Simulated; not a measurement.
# Au2SnNd, PBE: a self-consistent calculation at fixed positions

Program: an electronic-structure code (development build), plane waves with its own PAW datasets. The cell is a known structure type with other elements put in, then strained and with its atoms displaced. It was generated, and needn't be a real material.

## Input

Lengths are in Å, energies in eV and positions fractional. Keys for the starting density, mixing and convergence are left out.

```yaml
crystal:
  lattice:
    - [0.002811, 3.528378, 3.546543]
    - [3.572542, 0.022165, 3.527189]
    - [3.579124, 3.515608, 0.015582]
  atoms:
    - { symbol: Au, position: [0.249308, 0.242471, 0.247701] }
    - { symbol: Au, position: [0.749537, 0.742821, 0.75376] }
    - { symbol: Sn, position: [0.001409, 0.000518, 0.985472] }
    - { symbol: Nd, position: [0.497841, 0.495983, 0.500813] }
kpoints:
  mp_grid: { grid: [5, 5, 5], shift: [0.5, 0.0, 0.5] }
magnetization:
  spin_polarized: false
scf:
  occupations: { method: fermi_dirac }
  lower_state_search: "off"
hamiltonian:
  pseudopotentials: { kind: paw }
  xc: pbe
basis:
  ecutwfc: 420
```

## Result

- Free energy: -39655.0163 eV per cell, -9913.7541 eV per atom (its zero depends on the PAW datasets)
- Energy extrapolated to zero smearing: -39654.7262 eV per cell
- Valence electrons: 66
- k-points at the start of the run: 63
- Spin: not polarised

Electrons near each atom are the smooth valence density's integral over a sphere (radii in Å: Au 1.40, Sn 1.40, Nd 1.40). The spheres may overlap, only waves up to 11 Å⁻¹ are summed, and the values aren't ionic charges.

| Atom | Electrons |
|---|---|
| Au 1 | 17.88 |
| Au 2 | 17.88 |
| Sn 3 | 12.19 |
| Nd 4 | 11.57 |

Long-wave Fourier components of the smooth valence density, as its integral over the cell times exp(-iG·r), in electrons:

| h k l | d, Å | Re | Im |
|---|---|---|---|
| 1 1 1 | 4.101 | 0.56 | 0.47 |
| 1 0 0 | 4.097 | 1.22 | -0.21 |
| 0 0 1 | 4.077 | 1.71 | 0.97 |
| 0 1 0 | 4.066 | 1.24 | -0.26 |
| 0 1 1 | 3.574 | -9.58 | -0.14 |
| 1 1 0 | 3.529 | -9.51 | -1.13 |
| 1 0 1 | 3.511 | -9.56 | 0.85 |
| 1 0 -1 | 2.513 | 31.3 | -0.42 |
| 1 2 1 | 2.510 | 31.2 | 2.59 |
| 1 1 2 | 2.508 | 31.2 | 2.08 |
| 1 -1 0 | 2.501 | 31.2 | -0.93 |
| 2 1 1 | 2.501 | 31.1 | 1.66 |
| 0 1 -1 | 2.477 | 30.7 | 0.49 |
| 1 2 2 | 2.152 | 2.54 | 0.81 |

This state isn't known to be the ground state.
